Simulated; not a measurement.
# Ca6S8, a composed functional: a self-consistent calculation at fixed positions

Program: an electronic-structure code (development build), plane waves with its own PAW datasets. The cell is a known structure type with other elements put in, then strained and with its atoms displaced. It was generated, and needn't be a real material.

## Input

Lengths are in Å, energies in eV and positions fractional. Keys for the starting density, mixing and convergence are left out.

```yaml
crystal:
  lattice:
    - [-4.273872, 4.226755, 4.259763]
    - [4.269412, -4.177312, 4.20586]
    - [4.253019, 4.156458, -4.21032]
  atoms:
    - { symbol: Ca, position: [0.238738, 0.623903, 0.364209] }
    - { symbol: Ca, position: [0.382063, 0.257978, 0.634769] }
    - { symbol: Ca, position: [0.753082, 0.879995, 0.137442] }
    - { symbol: Ca, position: [0.12773, 0.7607, 0.863202] }
    - { symbol: Ca, position: [0.627782, 0.386659, 0.250139] }
    - { symbol: Ca, position: [0.882433, 0.118861, 0.760956] }
    - { symbol: S, position: [0.1395, 0.141975, 0.154691] }
    - { symbol: S, position: [0.859072, 0.505648, 0.020225] }
    - { symbol: S, position: [0.504061, 0.986437, 0.348101] }
    - { symbol: S, position: [0.986002, 0.838879, 0.478818] }
    - { symbol: S, position: [0.339202, 0.478291, 0.986406] }
    - { symbol: S, position: [0.621603, 0.627669, 0.635961] }
    - { symbol: S, position: [0.993539, 0.358913, 0.496714] }
    - { symbol: S, position: [0.501523, 0.993535, 0.842432] }
kpoints:
  mp_grid: { grid: [3, 3, 3], shift: [0.5, 0.5, 0.0] }
magnetization:
  spin_polarized: false
scf:
  occupations: { method: fermi_dirac }
  lower_state_search: "off"
hamiltonian:
  pseudopotentials: { kind: paw }
  xc: { exchange: r2scan, correlation: pbe }
basis:
  ecutwfc: 500
```

## Result

- Free energy: -18201.7119 eV per cell, -1300.1223 eV per atom (its zero depends on the PAW datasets)
- Energy extrapolated to zero smearing: -18201.4787 eV per cell
- Valence electrons: 108
- k-points at the start of the run: 14
- Spin: not polarised

Electrons near each atom are the smooth valence density's integral over a sphere (radii in Å: Ca 1.40, S 1.32). The spheres may overlap, only waves up to 11 Å⁻¹ are summed, and the values aren't ionic charges.

| Atom | Electrons |
|---|---|
| Ca 1 | 8.47 |
| Ca 2 | 8.43 |
| Ca 3 | 8.45 |
| Ca 4 | 8.39 |
| Ca 5 | 8.44 |
| Ca 6 | 8.40 |
| S 7 | 5.31 |
| S 8 | 5.29 |
| S 9 | 5.28 |
| S 10 | 5.34 |
| S 11 | 5.31 |
| S 12 | 5.31 |
| S 13 | 5.28 |
| S 14 | 5.30 |

Long-wave Fourier components of the smooth valence density, as its integral over the cell times exp(-iG·r), in electrons:

| h k l | d, Å | Re | Im |
|---|---|---|---|
| 1 0 -1 | 6.009 | -1.53 | 1.32 |
| 0 1 0 | 6.003 | -0.73 | 0.66 |
| 1 0 0 | 5.992 | 0.80 | 0.08 |
| 1 -1 0 | 5.991 | 1.01 | 0.13 |
| 0 0 1 | 5.962 | -0.24 | -1.36 |
| 0 1 -1 | 5.922 | -0.21 | -2.29 |
| 1 -1 -1 | 4.261 | 0.41 | -0.06 |
| 1 1 -1 | 4.233 | 0.86 | -1.67 |
| 1 -1 1 | 4.191 | 0.56 | 0.98 |
| 2 -1 -1 | 3.479 | -3.24 | 11.5 |
| 2 0 -1 | 3.472 | 3.33 | -11.9 |
| 0 1 1 | 3.466 | 6.33 | 9.87 |
| 1 1 0 | 3.464 | 4.55 | 11.6 |
| 1 -2 0 | 3.463 | 2.71 | 14.2 |

This state isn't known to be the ground state.
